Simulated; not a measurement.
# TlNbO3, r2SCAN +U with spin-orbit coupling: a self-consistent calculation at fixed positions

Program: an electronic-structure code (development build), plane waves with its own PAW datasets. The cell is a known structure type with other elements put in, at an estimated volume. It was generated, and needn't be a real material.

## Input

Lengths are in Å, energies in eV and positions fractional. Keys for the starting density, mixing and convergence are left out.

```yaml
crystal:
  lattice:
    - [3.879541, 0.0, 0.0]
    - [0.0, 3.879541, 0.0]
    - [0.0, 0.0, 3.879541]
  atoms:
    - { symbol: Tl, position: [0.5, 0.5, 0.5] }
    - { symbol: Nb, position: [0.0, 0.0, 0.0] }
    - { symbol: O, position: [0.0, 0.0, 0.5] }
    - { symbol: O, position: [0.5, 0.0, 0.0] }
    - { symbol: O, position: [0.0, 0.5, 0.0] }
kpoints:
  mp_grid: { grid: [5, 5, 5], shift: [0.5, 0.5, 0.5] }
magnetization:
  noncollinear: true
  spin_orbit: true
scf:
  occupations: { method: fermi_dirac }
hamiltonian:
  pseudopotentials: { kind: paw_fr }
  xc: r2scan
  hubbard:
    projectors: all-electron-ortho-atomic
    sites: [{ species: Nb, l: d, u_eff: 3.1 }]
basis:
  ecutwfc: 500
```

## Result

- Free energy: -17688.8223 eV per cell, -3537.7645 eV per atom (its zero depends on the PAW datasets)
- Energy extrapolated to zero smearing: -17688.8214 eV per cell
- Valence electrons: 44
- k-points at the start of the run: 10
- Spin: spinor wavefunctions, with every site's spin moment under 0.01 μB

Electrons near each atom are the smooth valence density's integral over a sphere (radii in Å: Tl 1.40, Nb 1.40, O 0.95). The spheres may overlap, only waves up to 11 Å⁻¹ are summed, and the values aren't ionic charges.

| Atom | Electrons |
|---|---|
| Tl 1 | 11.37 |
| Nb 2 | 12.32 |
| O 3 | 5.88 |
| O 4 | 5.88 |
| O 5 | 5.88 |

Eigenvalues of the Hubbard occupation matrices (spin and orbital together):

- Nb 2 4d: 0.25 0.25 0.26 0.26 0.26 0.26 0.36 0.36 0.36 0.36

Long-wave Fourier components of the smooth valence density, as the integral over the cell of the density times exp(-iG·r), in electrons:

| h k l | d, Å | Re | Im |
|---|---|---|---|
| 0 0 1 | 3.880 | 4.64 | 0.00 |
| 0 1 0 | 3.880 | 4.64 | 0.00 |
| 1 0 0 | 3.880 | 4.64 | 0.00 |
| 0 1 1 | 2.743 | 7.96 | 0.00 |
| 0 1 -1 | 2.743 | 7.96 | 0.00 |
| 1 0 1 | 2.743 | 7.96 | 0.00 |
| 1 0 -1 | 2.743 | 7.96 | 0.00 |
| 1 1 0 | 2.743 | 7.96 | 0.00 |
| 1 -1 0 | 2.743 | 7.96 | 0.00 |
| 1 1 1 | 2.240 | -10.8 | 0.00 |
| 1 1 -1 | 2.240 | -10.8 | 0.00 |
| 1 -1 1 | 2.240 | -10.8 | 0.00 |
| 1 -1 -1 | 2.240 | -10.8 | 0.00 |
| 0 0 2 | 1.940 | 16.0 | 0.00 |

This state isn't known to be the ground state.
